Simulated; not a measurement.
# AuEu3O6, PBE: a self-consistent calculation at fixed positions

Program: an electronic-structure code (development build), plane waves with its own PAW datasets. The cell is strained, with displaced atoms. It was generated, and needn't be a real material.

## Input

Lengths are in Å, energies in eV and positions fractional. Keys for the starting density, mixing and convergence are left out.

```yaml
crystal:
  lattice:
    - [3.644906, -0.029162, -0.000483]
    - [-0.131918, 5.636642, -0.043165]
    - [-1.559834, -0.169488, 6.862866]
  atoms:
    - { symbol: Au, position: [0.967831, 0.990176, 0.986008] }
    - { symbol: Eu, position: [0.381569, 0.479724, 0.237212] }
    - { symbol: Eu, position: [0.618113, 0.5069, 0.765725] }
    - { symbol: O, position: [0.188323, 0.300271, 0.882918] }
    - { symbol: O, position: [0.834094, 0.685179, 0.110033] }
    - { symbol: O, position: [0.484078, 0.745325, 0.470138] }
    - { symbol: O, position: [0.528559, 0.266587, 0.522621] }
    - { symbol: O, position: [0.13974, 0.774944, 0.799619] }
    - { symbol: O, position: [0.881927, 0.212579, 0.217949] }
    - { symbol: Eu, position: [0.968074, 0.00119, 0.490051] }
kpoints:
  mp_grid: { grid: [5, 3, 3], shift: [0.0, 0.0, 0.0] }
magnetization:
  spin_polarized: false
scf:
  occupations: { method: fermi_dirac }
  lower_state_search: "off"
hamiltonian:
  pseudopotentials: { kind: paw }
  xc: pbe
basis:
  ecutwfc: 420
```

## Result

- Free energy: -42843.4343 eV per cell, -4284.3434 eV per atom (its zero depends on the PAW datasets)
- Energy extrapolated to zero smearing: -42842.3570 eV per cell
- Valence electrons: 106
- k-points at the start of the run: 23
- Spin: not polarised

Electrons near each atom are the smooth valence density's integral over a sphere (radii in Å: Au 1.40, Eu 1.40, O 0.95). The spheres may overlap, only waves up to 11 Å⁻¹ are summed, and the values aren't ionic charges.

| Atom | Electrons |
|---|---|
| Au 1 | 18.05 |
| Eu 2 | 14.91 |
| Eu 3 | 14.93 |
| O 4 | 5.63 |
| O 5 | 5.65 |
| O 6 | 5.70 |
| O 7 | 5.71 |
| O 8 | 5.66 |
| O 9 | 5.67 |
| Eu 10 | 14.84 |

Long-wave Fourier components of the smooth valence density, as its integral over the cell times exp(-iG·r), in electrons:

| h k l | d, Å | Re | Im |
|---|---|---|---|
| 0 0 1 | 6.861 | 5.12 | 0.33 |
| 0 1 0 | 5.632 | -0.13 | -0.34 |
| 0 1 -1 | 4.428 | 2.39 | 1.32 |
| 0 1 1 | 4.282 | -5.63 | 1.72 |
| 1 0 0 | 3.552 | 8.59 | 4.44 |
| 1 0 -1 | 3.487 | 17.6 | -0.20 |
| 0 0 2 | 3.430 | 4.42 | 5.41 |
| 1 -1 0 | 3.058 | 36.9 | 2.88 |
| 1 -1 -1 | 2.992 | -8.77 | -1.20 |
| 0 1 -2 | 2.975 | 36.2 | -1.21 |
| 1 1 0 | 2.954 | 33.6 | 5.20 |
| 1 1 -1 | 2.938 | -12.0 | 0.69 |
| 1 0 1 | 2.902 | 12.1 | -0.61 |
| 0 1 2 | 2.886 | 36.6 | 5.24 |

This state isn't known to be the ground state.
